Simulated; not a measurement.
# Cr2S2, PBE +U: a self-consistent calculation at fixed positions

Program: an electronic-structure code (development build), plane waves with its own PAW datasets. The cell is a known structure type with other elements put in, at an estimated volume. It was generated, and needn't be a real material.

## Input

Lengths are in Å, energies in eV and positions fractional. Keys for the starting density, mixing and convergence are left out.

```yaml
crystal:
  lattice:
    - [2.59347285, 2.59347285, 0.0]
    - [-2.59347285, 2.59347285, 0.0]
    - [0.0, 0.0, 5.18694571]
  atoms:
    - { symbol: Cr, position: [0.0, 0.0, 0.0], spin: 4.0 }
    - { symbol: Cr, position: [0.5, 0.5, 0.5], spin: 4.0 }
    - { symbol: S, position: [0.0, 0.0, 0.5] }
    - { symbol: S, position: [0.5, 0.5, 0.0] }
kpoints:
  mp_grid: { grid: [5, 5, 4], shift: [0.0, 0.0, 0.5] }
magnetization:
  spin_polarized: true
scf:
  occupations: { method: fermi_dirac, width: 0.0239 }
  lower_state_search: full
hamiltonian:
  pseudopotentials: { kind: paw }
  xc: pbe
  hubbard:
    projectors: all-electron-ortho-atomic
    sites: [{ species: Cr, l: d, u_eff: 2.74 }]
basis:
  ecutwfc: 420
```

## Result

- Free energy: -8559.0397 eV per cell, -2139.7599 eV per atom (its zero depends on the PAW datasets)
- Energy extrapolated to zero smearing: -8559.0364 eV per cell
- Valence electrons: 40
- k-points at the start of the run: 50 (the crystal's symmetry wasn't imposed)
- Spin: collinear
- Total spin moment of the cell: about 0.0 μB

Electrons near each atom are the smooth valence density's integral over a sphere (radii in Å: Cr 1.40, S 1.32). The spheres may overlap, only waves up to 11 Å⁻¹ are summed, and the values aren't ionic charges. The spin moments are the program's own, from other spheres that don't overlap.

| Atom | Electrons | Spin moment, μB |
|---|---|---|
| Cr 1 | 12.98 | -3.63 |
| Cr 2 | 12.98 | 3.63 |
| S 3 | 5.43 | -0.06 |
| S 4 | 5.43 | 0.06 |

Long-wave Fourier components of the smooth valence density, as the integral over the cell of the density times exp(-iG·r), in electrons:

| h k l | d, Å | Re | Im |
|---|---|---|---|
| 0 1 1 | 2.995 | 13.4 | 0.00 |
| 0 1 -1 | 2.995 | 13.4 | 0.00 |
| 1 0 1 | 2.995 | 13.4 | 0.00 |
| 1 0 -1 | 2.995 | 13.4 | 0.00 |
| 0 0 2 | 2.594 | 20.8 | 0.00 |
| 1 1 0 | 2.594 | 20.9 | 0.00 |
| 1 -1 0 | 2.594 | 20.9 | 0.00 |
| 1 1 2 | 1.834 | 13.1 | 0.00 |
| 1 1 -2 | 1.834 | 13.1 | 0.00 |
| 1 -1 2 | 1.834 | 13.1 | 0.00 |
| 1 -1 -2 | 1.834 | 13.1 | 0.00 |
| 0 2 0 | 1.834 | 13.2 | 0.00 |
| 2 0 0 | 1.834 | 13.2 | 0.00 |
| 0 1 3 | 1.564 | 9.67 | 0.00 |

This state isn't known to be the ground state.
